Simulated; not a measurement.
# N4H7MnCl2, PBE: a self-consistent calculation at fixed positions

Program: an electronic-structure code (development build), plane waves with its own PAW datasets. The cell is a crystal's, with a point defect. It was generated, and needn't be a real material.

## Input

Lengths are in Å, energies in eV and positions fractional. Keys for the starting density, mixing and convergence are left out.

```yaml
crystal:
  lattice:
    - [4.714714, 3.96843, -0.113347]
    - [4.559461, -3.792437, 0.069326]
    - [1.191009, 0.116498, -4.011169]
  atoms:
    - { symbol: "N", position: [0.247066, 0.849067, 0.616111] }
    - { symbol: "N", position: [0.149867, 0.75298, 0.391284] }
    - { symbol: "N", position: [0.754454, 0.152359, 0.383004] }
    - { symbol: "N", position: [0.849514, 0.242995, 0.612015] }
    - { symbol: H, position: [0.329157, 0.988081, 0.480455] }
    - { symbol: H, position: [0.011953, 0.673522, 0.519731] }
    - { symbol: H, position: [0.669326, 0.008809, 0.523526] }
    - { symbol: H, position: [0.985948, 0.329792, 0.478349] }
    - { symbol: Mn, position: [0.001252, 0.000108, 0.995978] }
    - { symbol: Cl, position: [0.284781, 0.28129, 0.001132] }
    - { symbol: Cl, position: [0.718602, 0.717551, 0.99964] }
    - { symbol: H, position: [0.367291, 0.730287, 0.700092] }
    - { symbol: H, position: [0.271176, 0.63192, 0.298041] }
    - { symbol: H, position: [0.632321, 0.272383, 0.295638] }
kpoints:
  mp_grid: { grid: [3, 3, 5], shift: [0.0, 0.5, 0.5] }
magnetization:
  spin_polarized: false
scf:
  occupations: { method: fermi_dirac, width: 0.067 }
  lower_state_search: "off"
hamiltonian:
  pseudopotentials: { kind: paw }
  xc: pbe
total_charge: -1
basis:
  ecutwfc: 420
```

## Result

- Free energy: -7702.1496 eV per cell, -550.1535 eV per atom (its zero depends on the PAW datasets)
- Energy extrapolated to zero smearing: -7702.0802 eV per cell
- Valence electrons: 57
- k-points at the start of the run: 23
- Spin: not polarised

Electrons near each atom are the smooth valence density's integral over a sphere (radii in Å: N 1.02, H 0.66, Mn 1.40, Cl 1.28). The spheres may overlap, only waves up to 11 Å⁻¹ are summed, and the values aren't ionic charges.

| Atom | Electrons |
|---|---|
| N 1 | 5.48 |
| N 2 | 5.48 |
| N 3 | 5.42 |
| N 4 | 5.17 |
| H 5 | 0.93 |
| H 6 | 0.95 |
| H 7 | 0.87 |
| H 8 | 0.94 |
| Mn 9 | 14.47 |
| Cl 10 | 6.25 |
| Cl 11 | 6.24 |
| H 12 | 0.98 |
| H 13 | 1.01 |
| H 14 | 0.95 |

Long-wave Fourier components of the smooth valence density, as its integral over the cell times exp(-iG·r), in electrons:

| h k l | d, Å | Re | Im |
|---|---|---|---|
| 1 0 0 | 5.908 | 16.2 | -0.70 |
| 0 1 0 | 5.770 | 16.6 | 0.41 |
| 1 1 0 | 4.438 | 17.4 | 0.30 |
| 0 0 1 | 4.002 | 6.40 | -0.20 |
| 1 -1 0 | 3.875 | 5.88 | 0.31 |
| 1 0 1 | 3.731 | 6.97 | 0.52 |
| 0 1 1 | 3.552 | 5.77 | 0.55 |
| 1 1 1 | 3.519 | 1.07 | -0.14 |
| 0 1 -1 | 3.076 | 5.68 | -0.85 |
| 1 0 -1 | 3.011 | 4.42 | -0.16 |
| 2 0 0 | 2.954 | -4.95 | 0.09 |
| 0 2 0 | 2.885 | -5.26 | -0.59 |
| 1 -1 1 | 2.851 | 25.4 | 0.20 |
| 2 1 0 | 2.786 | 14.5 | -0.56 |

This state isn't known to be the ground state.
